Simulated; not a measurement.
# Pr2LiTiF6, PBE +U: a self-consistent calculation at fixed positions

Program: an electronic-structure code (development build), plane waves with its own PAW datasets. The cell is a known structure type with other elements put in, at an estimated volume. It was generated, and needn't be a real material.

## Input

Lengths are in Å, energies in eV and positions fractional. Keys for the starting density, mixing and convergence are left out.

```yaml
crystal:
  lattice:
    - [0.0, 3.90506188, 3.90506188]
    - [3.90506188, 0.0, 3.90506188]
    - [3.90506188, 3.90506188, 0.0]
  atoms:
    - { symbol: Pr, position: [0.25, 0.25, 0.25] }
    - { symbol: Pr, position: [0.75, 0.75, 0.75] }
    - { symbol: Li, position: [0.5, 0.5, 0.5] }
    - { symbol: Ti, position: [0.0, 0.0, 0.0] }
    - { symbol: F, position: [0.7775, 0.2225, 0.2225] }
    - { symbol: F, position: [0.2225, 0.7775, 0.2225] }
    - { symbol: F, position: [0.2225, 0.7775, 0.7775] }
    - { symbol: F, position: [0.7775, 0.2225, 0.7775] }
    - { symbol: F, position: [0.2225, 0.2225, 0.7775] }
    - { symbol: F, position: [0.7775, 0.7775, 0.2225] }
kpoints:
  mp_grid: { grid: [4, 4, 4], shift: [0.0, 0.0, 0.0] }
magnetization:
  spin_polarized: true
scf:
  occupations: { method: fermi_dirac }
hamiltonian:
  pseudopotentials: { kind: paw }
  xc: pbe
  hubbard:
    projectors: atomic
    sites:
      - { species: Pr, l: f, u_eff: 4.21 }
      - { species: Ti, l: d, u_eff: 3.32 }
basis:
  ecutwfc: 420
```

## Result

- Free energy: -21422.8276 eV per cell, -2142.2828 eV per atom (its zero depends on the PAW datasets)
- Energy extrapolated to zero smearing: -21422.7739 eV per cell
- Valence electrons: 83
- k-points at the start of the run: 36 (the crystal's symmetry wasn't imposed)
- Spin: collinear
- Total spin moment of the cell: about 8.9 μB

Electrons near each atom are the smooth valence density's integral over a sphere (radii in Å: Pr 1.40, Li 1.40, Ti 1.40, F 0.96). The spheres may overlap, only waves up to 11 Å⁻¹ are summed, and the values aren't ionic charges. The spin moments are the program's own, from other spheres that don't overlap.

| Atom | Electrons | Spin moment, μB |
|---|---|---|
| Pr 1 | 10.73 | 2.98 |
| Pr 2 | 10.73 | 2.98 |
| Li 3 | 2.91 | 0.01 |
| Ti 4 | 15.22 | 0.84 |
| F 5 | 6.86 | 0.01 |
| F 6 | 6.86 | 0.01 |
| F 7 | 6.86 | 0.01 |
| F 8 | 6.86 | 0.01 |
| F 9 | 6.86 | 0.01 |
| F 10 | 6.86 | 0.01 |

Long-wave Fourier components of the smooth valence density, as its integral over the cell times exp(-iG·r), in electrons:

| h k l | d, Å | Re | Im |
|---|---|---|---|
| 0 1 0 | 4.509 | 13.6 | 0.00 |
| 1 0 0 | 4.509 | 13.7 | 0.00 |
| 0 0 1 | 4.509 | 13.7 | 0.00 |
| 1 1 1 | 4.509 | 13.7 | 0.00 |
| 1 1 0 | 3.905 | 7.94 | 0.00 |
| 0 1 1 | 3.905 | 7.93 | 0.00 |
| 1 0 1 | 3.905 | 7.94 | 0.00 |
| 1 2 1 | 2.761 | 9.92 | 0.00 |
| 1 -1 0 | 2.761 | 9.92 | 0.00 |
| 2 1 1 | 2.761 | 9.92 | 0.00 |
| 0 1 -1 | 2.761 | 10.0 | 0.00 |
| 1 0 -1 | 2.761 | 10.0 | 0.00 |
| 1 1 2 | 2.761 | 10.0 | 0.00 |
| 0 2 1 | 2.355 | 2.95 | 0.00 |

This state isn't known to be the ground state. An open f shell has many self-consistent states, and a run often ends in a higher one.
